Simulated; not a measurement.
# CNi2Mg, PBEsol: a self-consistent calculation at fixed positions

Program: an electronic-structure code (development build), plane waves with its own PAW datasets. The cell is a known structure type with other elements put in, then strained and with its atoms displaced. It was generated, and needn't be a real material.

## Input

Lengths are in Å, energies in eV and positions fractional. Keys for the starting density, mixing and convergence are left out.

```yaml
crystal:
  lattice:
    - [0.00126, 2.479755, 2.608655]
    - [2.666849, -0.078412, 2.688326]
    - [2.528277, 2.420855, 0.06016]
  atoms:
    - { symbol: C, position: [0.538975, 0.449326, 0.509747] }
    - { symbol: Ni, position: [0.223751, 0.273364, 0.309888] }
    - { symbol: Ni, position: [0.732628, 0.751698, 0.7868] }
    - { symbol: Mg, position: [0.929376, 0.017788, 0.033733] }
kpoints:
  mp_grid: { grid: [6, 6, 6], shift: [0.5, 0.5, 0.5] }
magnetization:
  spin_polarized: false
scf:
  occupations: { method: fermi_dirac }
  lower_state_search: "off"
hamiltonian:
  pseudopotentials: { kind: paw }
  xc: pbesol
basis:
  ecutwfc: 420
```

## Result

- Free energy: -13764.1759 eV per cell, -3441.0440 eV per atom (its zero depends on the PAW datasets)
- Energy extrapolated to zero smearing: -13764.1269 eV per cell
- Valence electrons: 50
- k-points at the start of the run: 108
- Spin: not polarised

Electrons near each atom are the smooth valence density's integral over a sphere (radii in Å: C 1.06, Ni 1.38, Mg 1.40). The spheres may overlap, only waves up to 11 Å⁻¹ are summed, and the values aren't ionic charges.

| Atom | Electrons |
|---|---|
| C 1 | 3.70 |
| Ni 2 | 18.62 |
| Ni 3 | 18.53 |
| Mg 4 | 10.84 |

Long-wave Fourier components of the smooth valence density, as its integral over the cell times exp(-iG·r), in electrons:

| h k l | d, Å | Re | Im |
|---|---|---|---|
| 0 1 0 | 3.076 | 3.10 | -1.39 |
| 1 0 0 | 2.957 | 4.99 | 3.72 |
| 1 1 1 | 2.951 | 7.79 | 0.10 |
| 0 0 1 | 2.864 | 2.82 | -0.74 |
| 1 1 0 | 2.615 | -17.1 | 0.85 |
| 0 1 1 | 2.591 | -15.0 | 7.75 |
| 1 0 1 | 2.487 | -16.2 | 5.07 |
| 1 2 1 | 1.892 | 25.0 | -5.91 |
| 1 -1 0 | 1.844 | 24.3 | 6.53 |
| 0 1 -1 | 1.807 | 24.7 | 5.11 |
| 2 1 1 | 1.797 | 24.2 | 0.57 |
| 1 0 -1 | 1.794 | 22.1 | 11.1 |
| 1 1 2 | 1.748 | 21.4 | -10.0 |
| 0 2 1 | 1.607 | 7.09 | -3.95 |

This state isn't known to be the ground state.
